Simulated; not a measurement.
# H3LiEu, PBE: a self-consistent calculation at fixed positions

Program: an electronic-structure code (development build), plane waves with its own PAW datasets. The cell is strained, with displaced atoms. It was generated, and needn't be a real material.

## Input

Lengths are in Å, energies in eV and positions fractional. Keys for the starting density, mixing and convergence are left out.

```yaml
crystal:
  lattice:
    - [3.805131, -0.039884, -0.02195]
    - [-0.039884, 3.928019, -0.008811]
    - [-0.02195, -0.008811, 3.762475]
  atoms:
    - { symbol: H, position: [0.494239, 0.009369, 0.001009] }
    - { symbol: H, position: [0.002668, 0.499287, 0.987168] }
    - { symbol: H, position: [0.006881, 0.998616, 0.513842] }
    - { symbol: Li, position: [0.995849, 0.995029, 0.988495] }
    - { symbol: Eu, position: [0.506501, 0.504895, 0.496164] }
kpoints:
  mp_grid: { grid: [5, 5, 5], shift: [0.0, 0.5, 0.0] }
magnetization:
  spin_polarized: false
scf:
  occupations: { method: fermi_dirac }
  lower_state_search: "off"
hamiltonian:
  pseudopotentials: { kind: paw }
  xc: pbe
basis:
  ecutwfc: 420
```

## Result

- Free energy: -9014.4128 eV per cell, -1802.8826 eV per atom (its zero depends on the PAW datasets)
- Energy extrapolated to zero smearing: -9014.0321 eV per cell
- Valence electrons: 23
- k-points at the start of the run: 63
- Spin: not polarised

Electrons near each atom are the smooth valence density's integral over a sphere (radii in Å: H 0.66, Li 1.40, Eu 1.40). The spheres may overlap, only waves up to 11 Å⁻¹ are summed, and the values aren't ionic charges.

| Atom | Electrons |
|---|---|
| H 1 | 0.63 |
| H 2 | 0.63 |
| H 3 | 0.63 |
| Li 4 | 3.08 |
| Eu 5 | 14.71 |

Long-wave Fourier components of the smooth valence density, as its integral over the cell times exp(-iG·r), in electrons:

| h k l | d, Å | Re | Im |
|---|---|---|---|
| 0 1 0 | 3.927 | -8.73 | 0.39 |
| 1 0 0 | 3.804 | -8.53 | 0.45 |
| 0 0 1 | 3.762 | -8.48 | 0.02 |
| 1 -1 0 | 2.761 | 10.1 | -0.19 |
| 0 1 -1 | 2.723 | 9.92 | -0.61 |
| 0 1 1 | 2.710 | 9.88 | 0.07 |
| 1 1 0 | 2.705 | 9.86 | -0.52 |
| 1 0 -1 | 2.691 | 9.79 | -0.78 |
| 1 0 1 | 2.660 | 9.69 | 0.15 |
| 1 -1 -1 | 2.232 | -7.10 | 0.10 |
| 1 -1 1 | 2.221 | -7.04 | 0.00 |
| 1 1 -1 | 2.208 | -6.95 | 0.67 |
| 1 1 1 | 2.184 | -6.86 | 0.57 |
| 0 2 0 | 1.964 | 8.62 | -0.31 |

This state isn't known to be the ground state.
